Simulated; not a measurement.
# VF6Cs2Bi, a composed functional: a self-consistent calculation at fixed positions

Program: an electronic-structure code (development build), plane waves with its own PAW datasets. The cell is a slab in vacuum. It was generated, and needn't be a real material.

## Input

Lengths are in Å, energies in eV and positions fractional. Keys for the starting density, mixing and convergence are left out.

```yaml
crystal:
  lattice:
    - [6.519398, 0.0, 0.0]
    - [-0.157768, -6.800835, 0.0]
    - [0.0, 0.0, 14.425442]
  atoms:
    - { symbol: V, position: [0.416188, 0.620189, 0.269441] }
    - { symbol: F, position: [0.881378, 0.107637, 0.052021] }
    - { symbol: F, position: [0.616069, 0.801727, 0.255402] }
    - { symbol: F, position: [0.392892, 0.601091, 0.10829] }
    - { symbol: F, position: [0.17342, 0.382417, 0.249035] }
    - { symbol: F, position: [0.602279, 0.391643, 0.259278] }
    - { symbol: F, position: [0.192214, 0.809155, 0.253436] }
    - { symbol: Cs, position: [0.417162, 0.109985, 0.092654] }
    - { symbol: Cs, position: [0.887885, 0.601365, 0.095821] }
    - { symbol: Bi, position: [0.901837, 0.100475, 0.256677] }
kpoints:
  mp_grid: { grid: [3, 3, 1], shift: [0.5, 0.5, 0.0] }
magnetization:
  spin_polarized: true
scf:
  occupations: { method: fermi_dirac }
hamiltonian:
  pseudopotentials: { kind: paw }
  xc: { exchange: { b88: 0.73, slater: 0.27 }, correlation: vwn5 }
basis:
  ecutwfc: 420
```

## Result

- Free energy: -31597.3653 eV per cell, -3159.7365 eV per atom (its zero depends on the PAW datasets)
- Energy extrapolated to zero smearing: -31597.2974 eV per cell
- Valence electrons: 88
- k-points at the start of the run: 5
- Spin: collinear
- Total spin moment of the cell: about 4.0 μB

Electrons near each atom are the smooth valence density's integral over a sphere (radii in Å: V 1.40, F 0.96, Cs 1.40, Bi 1.40). The spheres may overlap, only waves up to 11 Å⁻¹ are summed, and the values aren't ionic charges. The spin moments are the program's own, from other spheres that don't overlap.

| Atom | Electrons | Spin moment, μB |
|---|---|---|
| V 1 | 12.38 | 1.61 |
| F 2 | 6.61 | 0.11 |
| F 3 | 6.74 | 0.02 |
| F 4 | 6.63 | -0.02 |
| F 5 | 6.64 | 0.01 |
| F 6 | 6.68 | 0.02 |
| F 7 | 6.68 | 0.03 |
| Cs 8 | 6.68 | 0.01 |
| Cs 9 | 6.68 | 0.00 |
| Bi 10 | 12.50 | 0.42 |

Long-wave Fourier components of the smooth valence density, as its integral over the cell times exp(-iG·r), in electrons:

| h k l | d, Å | Re | Im |
|---|---|---|---|
| 0 0 1 | 14.425 | 23.3 | -70.9 |
| 0 0 2 | 7.213 | -39.1 | -19.0 |
| 0 1 0 | 6.801 | -4.03 | 3.52 |
| 1 0 0 | 6.518 | -5.32 | -0.76 |
| 0 1 1 | 6.152 | 6.57 | 3.81 |
| 0 1 -1 | 6.152 | -3.81 | -7.61 |
| 1 0 1 | 5.939 | -1.70 | 8.36 |
| 1 0 -1 | 5.939 | 4.00 | -4.46 |
| 0 1 2 | 4.948 | 6.78 | -5.78 |
| 0 1 -2 | 4.948 | 7.12 | -7.84 |
| 1 0 2 | 4.836 | 6.44 | 5.72 |
| 1 0 -2 | 4.836 | 7.14 | 4.88 |
| 0 0 3 | 4.809 | 5.68 | 24.1 |
| 1 -1 0 | 4.761 | 6.88 | 24.2 |

This state isn't known to be the ground state.
